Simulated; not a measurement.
# O6Rb2ZrRuF, a composed functional: a self-consistent calculation at fixed positions

Program: an electronic-structure code (development build), plane waves with its own PAW datasets. The cell is a crystal's, with a point defect. It was generated, and needn't be a real material.

## Input

Lengths are in Å, energies in eV and positions fractional. Keys for the starting density, mixing and convergence are left out.

```yaml
crystal:
  lattice:
    - [-0.207925, 4.346034, 4.144082]
    - [4.327328, -0.311846, 4.248004]
    - [4.155534, 4.278162, -0.140053]
  atoms:
    - { symbol: O, position: [0.717337, 0.251286, 0.283575] }
    - { symbol: O, position: [0.22768, 0.710062, 0.288423] }
    - { symbol: O, position: [0.266759, 0.749883, 0.73966] }
    - { symbol: O, position: [0.732358, 0.279215, 0.731649] }
    - { symbol: O, position: [0.280651, 0.270651, 0.733247] }
    - { symbol: O, position: [0.725905, 0.730984, 0.265117] }
    - { symbol: Rb, position: [0.251481, 0.237493, 0.237614] }
    - { symbol: Rb, position: [0.737575, 0.768955, 0.738203] }
    - { symbol: Zr, position: [0.972534, 0.022514, 0.998013] }
    - { symbol: Ru, position: [0.518071, 0.508783, 0.502026] }
    - { symbol: F, position: [0.220954, 0.479008, 0.760678] }
kpoints:
  mp_grid: { grid: [4, 4, 4], shift: [0.5, 0.0, 0.5] }
magnetization:
  spin_polarized: false
scf:
  occupations: { method: fermi_dirac }
  lower_state_search: "off"
hamiltonian:
  pseudopotentials: { kind: paw }
  xc: { exchange: r2scan, correlation: pbe }
basis:
  ecutwfc: 500
```

## Result

- Free energy: -20853.2779 eV per cell, -1895.7525 eV per atom (its zero depends on the PAW datasets)
- Energy extrapolated to zero smearing: -20853.1922 eV per cell
- Valence electrons: 89
- k-points at the start of the run: 32
- Spin: not polarised

Electrons near each atom are the smooth valence density's integral over a sphere (radii in Å: O 0.95, Rb 1.40, Zr 1.40, Ru 1.40, F 0.96). The spheres may overlap, only waves up to 11 Å⁻¹ are summed, and the values aren't ionic charges.

| Atom | Electrons |
|---|---|
| O 1 | 5.62 |
| O 2 | 5.53 |
| O 3 | 5.67 |
| O 4 | 5.64 |
| O 5 | 6.24 |
| O 6 | 5.68 |
| Rb 7 | 7.51 |
| Rb 8 | 7.51 |
| Zr 9 | 9.58 |
| Ru 10 | 16.07 |
| F 11 | 7.40 |

Long-wave Fourier components of the smooth valence density, as its integral over the cell times exp(-iG·r), in electrons:

| h k l | d, Å | Re | Im |
|---|---|---|---|
| 0 1 0 | 5.248 | -12.9 | -1.19 |
| 1 0 0 | 5.088 | -7.12 | -3.10 |
| 0 0 1 | 4.992 | -8.34 | 6.44 |
| 1 1 1 | 4.780 | -11.9 | 1.27 |
| 1 0 1 | 4.450 | 24.3 | -1.77 |
| 0 1 1 | 4.333 | 18.8 | -7.89 |
| 1 1 0 | 4.261 | 16.9 | 6.09 |
| 1 -1 0 | 3.248 | 15.3 | 5.69 |
| 0 1 -1 | 3.168 | 15.3 | 2.85 |
| 1 0 -1 | 3.057 | 10.1 | -0.82 |
| 1 2 1 | 3.020 | 19.1 | 1.24 |
| 2 1 1 | 2.994 | 12.5 | 2.79 |
| 1 1 2 | 2.979 | 14.7 | -4.70 |
| 1 -1 1 | 2.775 | -7.14 | 2.21 |

This state isn't known to be the ground state.
